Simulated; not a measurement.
# Y2Ru4, r2SCAN: a self-consistent calculation at fixed positions

Program: an electronic-structure code (development build), plane waves with its own PAW datasets. The cell is a known structure type with other elements put in, then strained and with its atoms displaced. It was generated, and needn't be a real material.

## Input

Lengths are in Å, energies in eV and positions fractional. Keys for the starting density, mixing and convergence are left out.

```yaml
crystal:
  lattice:
    - [-0.080389, 4.002652, 3.924614]
    - [3.683578, -0.011931, 3.856156]
    - [3.629133, 3.879749, 0.042514]
  atoms:
    - { symbol: "Y", position: [0.998102, 0.023489, 0.009593] }
    - { symbol: "Y", position: [0.231223, 0.243908, 0.269622] }
    - { symbol: Ru, position: [0.61462, 0.606704, 0.631032] }
    - { symbol: Ru, position: [0.117544, 0.643357, 0.640948] }
    - { symbol: Ru, position: [0.606288, 0.644498, 0.149932] }
    - { symbol: Ru, position: [0.606746, 0.169133, 0.621262] }
kpoints:
  mp_grid: { grid: [4, 4, 4], shift: [0.0, 0.0, 0.0] }
magnetization:
  spin_polarized: false
scf:
  occupations: { method: tetrahedron }
  lower_state_search: "off"
hamiltonian:
  pseudopotentials: { kind: paw }
  xc: r2scan
basis:
  ecutwfc: 500
```

## Result

- Free energy: -31283.2801 eV per cell, -5213.8800 eV per atom (its zero depends on the PAW datasets)
- Valence electrons: 86
- k-points at the start of the run: 36
- Spin: not polarised

Electrons near each atom are the smooth valence density's integral over a sphere (radii in Å: Y 1.40, Ru 1.40). The spheres may overlap, only waves up to 11 Å⁻¹ are summed, and the values aren't ionic charges.

| Atom | Electrons |
|---|---|
| Y 1 | 8.89 |
| Y 2 | 8.93 |
| Ru 3 | 15.26 |
| Ru 4 | 15.16 |
| Ru 5 | 15.21 |
| Ru 6 | 15.26 |

Long-wave Fourier components of the smooth valence density, as its integral over the cell times exp(-iG·r), in electrons:

| h k l | d, Å | Re | Im |
|---|---|---|---|
| 1 0 0 | 4.529 | -11.5 | 8.08 |
| 0 1 0 | 4.427 | -11.6 | 7.99 |
| 1 1 1 | 4.403 | -15.8 | -6.08 |
| 0 0 1 | 4.343 | -11.6 | 9.50 |
| 1 0 1 | 3.944 | 3.04 | -0.17 |
| 1 1 0 | 3.868 | 4.76 | -1.91 |
| 0 1 1 | 3.695 | 4.32 | -1.33 |
| 2 1 1 | 2.801 | 9.62 | -1.58 |
| 1 -1 0 | 2.745 | 9.66 | -2.10 |
| 0 1 -1 | 2.723 | 9.36 | 3.87 |
| 1 0 -1 | 2.680 | 9.07 | -0.57 |
| 1 2 1 | 2.664 | 8.87 | -4.69 |
| 1 1 2 | 2.650 | 8.75 | -3.02 |
| 2 0 1 | 2.404 | 12.6 | 15.7 |

This state isn't known to be the ground state.
